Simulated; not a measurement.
# ZrGe, PBE: a self-consistent calculation at fixed positions

Program: an electronic-structure code (development build), plane waves with its own PAW datasets. The cell is a known structure type with other elements put in, at an estimated volume. It was generated, and needn't be a real material.

## Input

Lengths are in Å, energies in eV and positions fractional. Keys for the starting density, mixing and convergence are left out.

```yaml
crystal:
  lattice:
    - [0.0, 2.634095, 2.634095]
    - [2.634095, 0.0, 2.634095]
    - [2.634095, 2.634095, 0.0]
  atoms:
    - { symbol: Zr, position: [0.0, 0.0, 0.0] }
    - { symbol: Ge, position: [0.5, 0.5, 0.5] }
kpoints:
  mp_grid: { grid: [6, 6, 6], shift: [0.0, 0.0, 0.0] }
magnetization:
  spin_polarized: false
scf:
  occupations: { method: fermi_dirac }
  lower_state_search: "off"
hamiltonian:
  pseudopotentials: { kind: paw }
  xc: pbe
basis:
  ecutwfc: 420
```

## Result

- Free energy: -8480.1166 eV per cell, -4240.0583 eV per atom (its zero depends on the PAW datasets)
- Energy extrapolated to zero smearing: -8480.1090 eV per cell
- Valence electrons: 26
- k-points at the start of the run: 16
- Spin: not polarised

Electrons near each atom are the smooth valence density's integral over a sphere (radii in Å: Zr 1.40, Ge 1.40). The spheres may overlap, only waves up to 11 Å⁻¹ are summed, and the values aren't ionic charges.

| Atom | Electrons |
|---|---|
| Zr 1 | 10.27 |
| Ge 2 | 13.57 |

Long-wave Fourier components of the smooth valence density, as its integral over the cell times exp(-iG·r), in electrons:

| h k l | d, Å | Re | Im |
|---|---|---|---|
| 0 0 1 | 3.042 | -3.79 | 0.00 |
| 0 1 0 | 3.042 | -3.79 | 0.00 |
| 1 0 0 | 3.042 | -3.79 | 0.00 |
| 1 1 1 | 3.042 | -3.79 | 0.00 |
| 0 1 1 | 2.634 | 13.9 | 0.00 |
| 1 0 1 | 2.634 | 13.9 | 0.00 |
| 1 1 0 | 2.634 | 13.9 | 0.00 |
| 0 1 -1 | 1.863 | 9.56 | 0.00 |
| 1 0 -1 | 1.863 | 9.56 | 0.00 |
| 1 1 2 | 1.863 | 9.56 | 0.00 |
| 1 2 1 | 1.863 | 9.56 | 0.00 |
| 1 -1 0 | 1.863 | 9.56 | 0.00 |
| 2 1 1 | 1.863 | 9.56 | 0.00 |
| 0 1 2 | 1.588 | -4.13 | 0.00 |

This state isn't known to be the ground state.
